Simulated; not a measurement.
# LuH2K2Al2, r2SCAN: a self-consistent calculation at fixed positions

Program: an electronic-structure code (development build), plane waves with its own PAW datasets. The cell is a stack of two films. It was generated, and needn't be a real material.

## Input

Lengths are in Å, energies in eV and positions fractional. Keys for the starting density, mixing and convergence are left out.

```yaml
crystal:
  lattice:
    - [3.896338, -0.089007, -0.107357]
    - [-2.025249, 3.31322, 0.054507]
    - [-0.299571, 0.00267, 10.918244]
  atoms:
    - { symbol: Lu, position: [0.220993, 0.94682, 0.037508] }
    - { symbol: H, position: [0.515852, 0.629829, 0.077284] }
    - { symbol: H, position: [0.140554, 0.880616, 0.204679] }
    - { symbol: K, position: [0.132265, 0.476993, 0.766502] }
    - { symbol: K, position: [0.793477, 0.816108, 0.403431] }
    - { symbol: Al, position: [0.117692, 0.450046, 0.499187] }
    - { symbol: Al, position: [0.808927, 0.847063, 0.861853] }
kpoints:
  mp_grid: { grid: [6, 6, 2], shift: [0.5, 0.5, 0.5] }
magnetization:
  spin_polarized: false
scf:
  occupations: { method: fermi_dirac, width: 0.0159 }
  lower_state_search: "off"
hamiltonian:
  pseudopotentials: { kind: paw }
  xc: r2scan
basis:
  ecutwfc: 500
```

## Result

- Free energy: -18930.1522 eV per cell, -2704.3075 eV per atom (its zero depends on the PAW datasets)
- Energy extrapolated to zero smearing: -18930.1505 eV per cell
- Valence electrons: 51
- k-points at the start of the run: 36
- Spin: not polarised

Electrons near each atom are the smooth valence density's integral over a sphere (radii in Å: Lu 1.40, H 0.66, K 1.40, Al 1.40). The spheres may overlap, only waves up to 11 Å⁻¹ are summed, and the values aren't ionic charges.

| Atom | Electrons |
|---|---|
| Lu 1 | 23.05 |
| H 2 | 0.66 |
| H 3 | 0.69 |
| K 4 | 8.26 |
| K 5 | 8.20 |
| Al 6 | 2.07 |
| Al 7 | 2.45 |

Long-wave Fourier components of the smooth valence density, as its integral over the cell times exp(-iG·r), in electrons:

| h k l | d, Å | Re | Im |
|---|---|---|---|
| 0 0 1 | 10.906 | 17.6 | -1.40 |
| 0 0 2 | 5.453 | 16.2 | -0.99 |
| 0 0 3 | 3.635 | 11.7 | -22.9 |
| 1 -1 0 | 3.412 | 0.56 | -12.4 |
| 1 -1 -1 | 3.301 | 2.85 | -12.7 |
| 1 0 0 | 3.275 | 8.87 | -16.9 |
| 0 1 0 | 3.266 | 13.8 | 11.5 |
| 1 -1 1 | 3.213 | -14.5 | -22.6 |
| 1 0 -1 | 3.178 | 0.08 | -22.8 |
| 0 1 -1 | 3.130 | 9.15 | 12.9 |
| 0 1 1 | 3.128 | 19.8 | -7.31 |
| 1 0 1 | 3.097 | 3.17 | -18.6 |
| 1 -1 -2 | 2.956 | 11.4 | -22.6 |
| 1 0 -2 | 2.868 | 11.1 | -10.5 |

This state isn't known to be the ground state.
